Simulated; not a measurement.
# Cu2FeSnS4, LDA with spin-orbit coupling: a self-consistent calculation at fixed positions

Program: an electronic-structure code (development build), plane waves with its own PAW datasets. The cell is a known structure type with other elements put in, then strained and with its atoms displaced. It was generated, and needn't be a real material.

## Input

Lengths are in Å, energies in eV and positions fractional. Keys for the starting density, mixing and convergence are left out.

```yaml
crystal:
  lattice:
    - [-0.074974, 5.490522, 0.10403]
    - [5.339302, -0.074974, 0.049248]
    - [2.583563, 2.605112, -5.434954]
  atoms:
    - { symbol: Cu, position: [0.783632, 0.209387, 0.497088], spin: 1, spin_axis: [0.39399, 0.39728, -0.82882] }
    - { symbol: Cu, position: [0.257462, 0.776218, 0.468063], spin: 1, spin_axis: [0.39399, 0.39728, -0.82882] }
    - { symbol: Fe, position: [0.047056, 0.001399, 0.970723], spin: 4, spin_axis: [0.39399, 0.39728, -0.82882] }
    - { symbol: Sn, position: [0.525563, 0.564883, 0.976864] }
    - { symbol: S, position: [0.187999, 0.190853, 0.195465] }
    - { symbol: S, position: [0.820604, 0.357713, 0.836632] }
    - { symbol: S, position: [0.627883, 0.661522, 0.236353] }
    - { symbol: S, position: [0.388203, 0.921623, 0.753812] }
kpoints:
  mp_grid: { grid: [4, 4, 3], shift: [0.5, 0.0, 0.0] }
magnetization:
  noncollinear: true
  spin_orbit: true
scf:
  occupations: { method: gaussian, width: 0.0276 }
hamiltonian:
  pseudopotentials: { kind: paw_fr }
  xc: lda
basis:
  ecutwfc: 420
```

## Result

- Free energy: -26890.4865 eV per cell, -3361.3108 eV per atom (its zero depends on the PAW datasets)
- Energy extrapolated to zero smearing: -26890.4854 eV per cell
- Valence electrons: 92
- k-points at the start of the run: 48
- Spin: spinor wavefunctions
- Total spin moment of the cell: about (3.2, 2.3, -0.1) μB

Electrons near each atom are the smooth valence density's integral over a sphere (radii in Å: Cu 1.40, Fe 1.40, Sn 1.40, S 1.32). The spheres may overlap, only waves up to 11 Å⁻¹ are summed, and the values aren't ionic charges. The spin moments are the program's own, under a smooth weight round each atom that overlaps its neighbours', so an atom can show some of a neighbour's spin and they needn't add up to the total.

| Atom | Electrons | Spin moment (x, y, z), μB |
|---|---|---|
| Cu 1 | 18.40 | 0.09, 0.06, 0.00 |
| Cu 2 | 18.36 | 0.09, 0.06, 0.00 |
| Fe 3 | 15.69 | 2.33, 1.68, -0.07 |
| Sn 4 | 13.04 | 0.03, 0.02, 0.00 |
| S 5 | 5.49 | 0.10, 0.07, 0.00 |
| S 6 | 5.55 | 0.10, 0.07, 0.00 |
| S 7 | 5.49 | 0.09, 0.06, 0.00 |
| S 8 | 5.70 | 0.14, 0.10, 0.00 |

Long-wave Fourier components of the smooth valence density, as the integral over the cell of the density times exp(-iG·r), in electrons:

| h k l | d, Å | Re | Im |
|---|---|---|---|
| 0 0 1 | 5.508 | -4.50 | 0.05 |
| 1 0 0 | 4.987 | 2.24 | -2.37 |
| 0 1 0 | 4.839 | 11.2 | 2.75 |
| 1 0 1 | 4.838 | -3.09 | -0.58 |
| 0 1 1 | 4.768 | -1.18 | 4.07 |
| 1 -1 0 | 3.881 | -8.50 | 3.25 |
| 1 1 1 | 3.773 | -10.3 | -5.81 |
| 1 -1 -1 | 3.192 | 44.8 | -2.20 |
| 1 1 0 | 3.171 | 45.1 | -20.6 |
| 1 -1 1 | 3.153 | 48.4 | -10.7 |
| 1 0 -1 | 3.107 | 4.10 | -2.20 |
| 1 1 2 | 3.057 | 51.6 | 12.4 |
| 0 1 -1 | 3.052 | -5.45 | -0.41 |
| 1 0 2 | 2.999 | 10.3 | 1.62 |

This state isn't known to be the ground state.
